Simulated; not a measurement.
# Na2O8N2Ca2, PBE: a self-consistent calculation at fixed positions

Program: an electronic-structure code (development build), plane waves with its own PAW datasets. The cell is a known structure type with other elements put in, then strained and with its atoms displaced. It was generated, and needn't be a real material.

## Input

Lengths are in Å, energies in eV and positions fractional. Keys for the starting density, mixing and convergence are left out.

```yaml
crystal:
  lattice:
    - [2.9065, 4.522646, 0.080698]
    - [3.032543, -4.602453, 0.038404]
    - [-0.144792, -0.032555, -7.041028]
  atoms:
    - { symbol: Na, position: [0.510832, 0.499592, 0.999562] }
    - { symbol: Na, position: [0.489213, 0.506832, 0.506023] }
    - { symbol: O, position: [0.24911, 0.742251, 0.436685] }
    - { symbol: O, position: [0.749438, 0.240184, 0.941824] }
    - { symbol: O, position: [0.757957, 0.262214, 0.564377] }
    - { symbol: O, position: [0.244246, 0.746679, 0.0627] }
    - { symbol: O, position: [0.712969, 0.820281, 0.753878] }
    - { symbol: O, position: [0.283519, 0.170194, 0.246147] }
    - { symbol: O, position: [0.828867, 0.712069, 0.245983] }
    - { symbol: O, position: [0.167796, 0.285059, 0.750173] }
    - { symbol: "N", position: [0.843932, 0.155525, 0.749516] }
    - { symbol: "N", position: [0.155935, 0.843382, 0.253646] }
    - { symbol: Ca, position: [0.17297, 0.833336, 0.753141] }
    - { symbol: Ca, position: [0.828138, 0.169654, 0.246349] }
kpoints:
  mp_grid: { grid: [4, 4, 3], shift: [0.5, 0.0, 0.5] }
magnetization:
  spin_polarized: false
scf:
  occupations: { method: fermi_dirac }
  lower_state_search: "off"
hamiltonian:
  pseudopotentials: { kind: paw }
  xc: pbe
basis:
  ecutwfc: 420
```

## Result

- Free energy: -11907.2248 eV per cell, -850.5161 eV per atom (its zero depends on the PAW datasets)
- Energy extrapolated to zero smearing: -11907.2248 eV per cell
- Valence electrons: 96
- k-points at the start of the run: 24
- Spin: not polarised

Electrons near each atom are the smooth valence density's integral over a sphere (radii in Å: Na 1.40, O 0.95, N 1.02, Ca 1.40). The spheres may overlap, only waves up to 11 Å⁻¹ are summed, and the values aren't ionic charges.

| Atom | Electrons |
|---|---|
| Na 1 | 8.39 |
| Na 2 | 8.40 |
| O 3 | 5.57 |
| O 4 | 5.56 |
| O 5 | 5.55 |
| O 6 | 5.55 |
| O 7 | 5.49 |
| O 8 | 5.51 |
| O 9 | 5.53 |
| O 10 | 5.54 |
| N 11 | 4.74 |
| N 12 | 4.76 |
| Ca 13 | 8.40 |
| Ca 14 | 8.41 |

Long-wave Fourier components of the smooth valence density, as its integral over the cell times exp(-iG·r), in electrons:

| h k l | d, Å | Re | Im |
|---|---|---|---|
| 0 0 1 | 7.036 | 0.81 | 0.21 |
| 0 1 0 | 5.038 | -1.53 | 0.43 |
| 1 0 0 | 4.912 | -0.58 | 0.01 |
| 1 -1 0 | 4.561 | -0.81 | 0.45 |
| 0 1 -1 | 4.154 | -1.73 | -0.11 |
| 1 0 -1 | 4.104 | 2.72 | 1.62 |
| 0 1 1 | 4.041 | 3.66 | -0.60 |
| 1 0 1 | 3.956 | -2.72 | 0.91 |
| 1 -1 -1 | 3.845 | 8.54 | -1.79 |
| 1 -1 1 | 3.810 | -8.30 | -0.59 |
| 0 0 2 | 3.518 | -10.2 | -0.90 |
| 1 1 0 | 2.967 | 30.3 | -0.69 |
| 0 1 -2 | 2.925 | -23.1 | -0.79 |
| 1 0 -2 | 2.915 | -24.1 | -0.01 |

This state isn't known to be the ground state.
